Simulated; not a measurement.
# Pd6Mn2, PBE: a self-consistent calculation at fixed positions

Program: an electronic-structure code (development build), plane waves with its own PAW datasets. The cell is disordered. It was generated, and needn't be a real material.

## Input

Lengths are in Å, energies in eV and positions fractional. Keys for the starting density, mixing and convergence are left out.

```yaml
crystal:
  lattice:
    - [5.339698, -0.926951, 0.603541]
    - [0.791382, 5.931816, -1.009453]
    - [0.183648, 0.520981, 4.11642]
  atoms:
    - { symbol: Pd, position: [0.679186, 0.122, 0.898493] }
    - { symbol: Pd, position: [0.824061, 0.537457, 0.060997] }
    - { symbol: Pd, position: [0.142945, 0.037352, 0.809126] }
    - { symbol: Pd, position: [0.363612, 0.404513, 0.066538] }
    - { symbol: Pd, position: [0.868331, 0.947985, 0.355834] }
    - { symbol: Pd, position: [0.366667, 0.838599, 0.207001] }
    - { symbol: Mn, position: [0.080907, 0.545377, 0.530712] }
    - { symbol: Mn, position: [0.578208, 0.626511, 0.600309] }
kpoints:
  mp_grid: { grid: [4, 3, 5], shift: [0.0, 0.0, 0.0] }
magnetization:
  spin_polarized: false
scf:
  occupations: { method: fermi_dirac, width: 0.0177 }
  lower_state_search: "off"
hamiltonian:
  pseudopotentials: { kind: paw }
  xc: pbe
basis:
  ecutwfc: 420
```

## Result

- Free energy: -49629.0400 eV per cell, -6203.6300 eV per atom (its zero depends on the PAW datasets)
- Energy extrapolated to zero smearing: -49629.0287 eV per cell
- Valence electrons: 138
- k-points at the start of the run: 31
- Spin: not polarised

Electrons near each atom are the smooth valence density's integral over a sphere (radii in Å: Pd 1.40, Mn 1.40). The spheres may overlap, only waves up to 11 Å⁻¹ are summed, and the values aren't ionic charges.

| Atom | Electrons |
|---|---|
| Pd 1 | 17.36 |
| Pd 2 | 17.40 |
| Pd 3 | 17.27 |
| Pd 4 | 17.36 |
| Pd 5 | 17.35 |
| Pd 6 | 17.34 |
| Mn 7 | 14.36 |
| Mn 8 | 14.42 |

Long-wave Fourier components of the smooth valence density, as its integral over the cell times exp(-iG·r), in electrons:

| h k l | d, Å | Re | Im |
|---|---|---|---|
| 0 1 0 | 6.056 | -0.41 | 12.0 |
| 1 0 0 | 5.398 | -0.20 | 3.71 |
| 1 -1 0 | 4.139 | 6.56 | 1.65 |
| 0 0 1 | 4.115 | 15.8 | -4.71 |
| 1 1 0 | 3.929 | 7.34 | 0.19 |
| 1 0 1 | 3.499 | -14.2 | 3.10 |
| 0 1 -1 | 3.451 | -12.8 | -24.6 |
| 0 1 1 | 3.358 | 16.3 | -17.6 |
| 1 -1 1 | 3.110 | 0.32 | -9.50 |
| 1 0 -1 | 3.085 | -11.2 | -2.52 |
| 0 2 0 | 3.028 | 38.1 | -9.86 |
| 1 1 1 | 2.955 | 8.35 | 1.10 |
| 1 -1 -1 | 2.758 | -9.55 | -18.8 |
| 1 1 -1 | 2.740 | -4.49 | -3.68 |

This state isn't known to be the ground state.
